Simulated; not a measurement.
# Zn2CuAs2O8, a composed functional: a self-consistent calculation at fixed positions

Program: an electronic-structure code (development build), plane waves with its own PAW datasets. The cell is a slab in vacuum. It was generated, and needn't be a real material.

## Input

Lengths are in Å, energies in eV and positions fractional. Keys for the starting density, mixing and convergence are left out.

```yaml
crystal:
  lattice:
    - [5.012209, 0.0, 0.0]
    - [0.532889, 6.609857, 0.0]
    - [0.0, 0.0, 20.34164871]
  atoms:
    - { symbol: Zn, position: [0.939741, 0.027863, 0.54454173] }
    - { symbol: Zn, position: [0.645175, 0.741094, 0.44702088] }
    - { symbol: Cu, position: [0.310774, 0.365406, 0.49770943] }
    - { symbol: As, position: [0.804128, 0.229246, 0.4178619] }
    - { symbol: As, position: [0.790364, 0.497051, 0.5793305] }
    - { symbol: O, position: [0.147897, 0.312358, 0.42037927] }
    - { symbol: O, position: [0.481974, 0.457766, 0.5821381] }
    - { symbol: O, position: [0.756193, 0.022637, 0.46623364] }
    - { symbol: O, position: [0.869804, 0.734142, 0.53143787] }
    - { symbol: O, position: [0.353937, 0.959912, 0.55414884] }
    - { symbol: O, position: [0.234463, 0.794626, 0.43499412] }
    - { symbol: O, position: [0.656467, 0.463139, 0.4503127] }
    - { symbol: O, position: [0.959108, 0.302793, 0.54388686] }
kpoints:
  mp_grid: { grid: [4, 3, 1], shift: [0.5, 0.5, 0.0] }
magnetization:
  spin_polarized: false
scf:
  occupations: { method: fermi_dirac }
  lower_state_search: "off"
hamiltonian:
  pseudopotentials: { kind: paw }
  xc:
    exchange: { pbe: { weight: 1.0, kappa: 1.153, mu: 0.178 } }
    correlation: lda
efield:
  axis: 3
  dipole_correction: true
basis:
  ecutwfc: 420
```

## Result

- Free energy: -27631.0825 eV per cell, -2125.4679 eV per atom (its zero depends on the PAW datasets)
- Energy extrapolated to zero smearing: -27630.8641 eV per cell
- Valence electrons: 121
- k-points at the start of the run: 6
- Spin: not polarised

Electrons near each atom are the smooth valence density's integral over a sphere (radii in Å: Zn 1.40, Cu 1.40, As 1.40, O 0.95). The spheres may overlap, only waves up to 11 Å⁻¹ are summed, and the values aren't ionic charges.

| Atom | Electrons |
|---|---|
| Zn 1 | 11.95 |
| Zn 2 | 11.59 |
| Cu 3 | 18.73 |
| As 4 | 15.14 |
| As 5 | 16.00 |
| O 6 | 5.64 |
| O 7 | 5.84 |
| O 8 | 5.84 |
| O 9 | 5.63 |
| O 10 | 5.31 |
| O 11 | 5.31 |
| O 12 | 5.77 |
| O 13 | 5.91 |

Long-wave Fourier components of the smooth valence density, as its integral over the cell times exp(-iG·r), in electrons:

| h k l | d, Å | Re | Im |
|---|---|---|---|
| 0 0 1 | 20.342 | -112 | -1.71 |
| 0 0 2 | 10.171 | 87.5 | 2.81 |
| 0 0 3 | 6.780 | -54.2 | -2.95 |
| 0 1 0 | 6.610 | -16.2 | -19.4 |
| 0 1 1 | 6.286 | 11.4 | 13.1 |
| 0 1 -1 | 6.286 | 17.2 | 22.0 |
| 0 1 2 | 5.542 | -4.96 | -5.79 |
| 0 1 -2 | 5.542 | -13.6 | -19.5 |
| 0 0 4 | 5.085 | 20.2 | 2.08 |
| 1 0 0 | 4.996 | 5.35 | 20.1 |
| 1 0 1 | 4.852 | -4.45 | -15.7 |
| 1 0 -1 | 4.852 | -4.96 | -18.8 |
| 0 1 3 | 4.733 | -0.33 | 0.53 |
| 0 1 -3 | 4.733 | 6.38 | 12.8 |

This state isn't known to be the ground state.
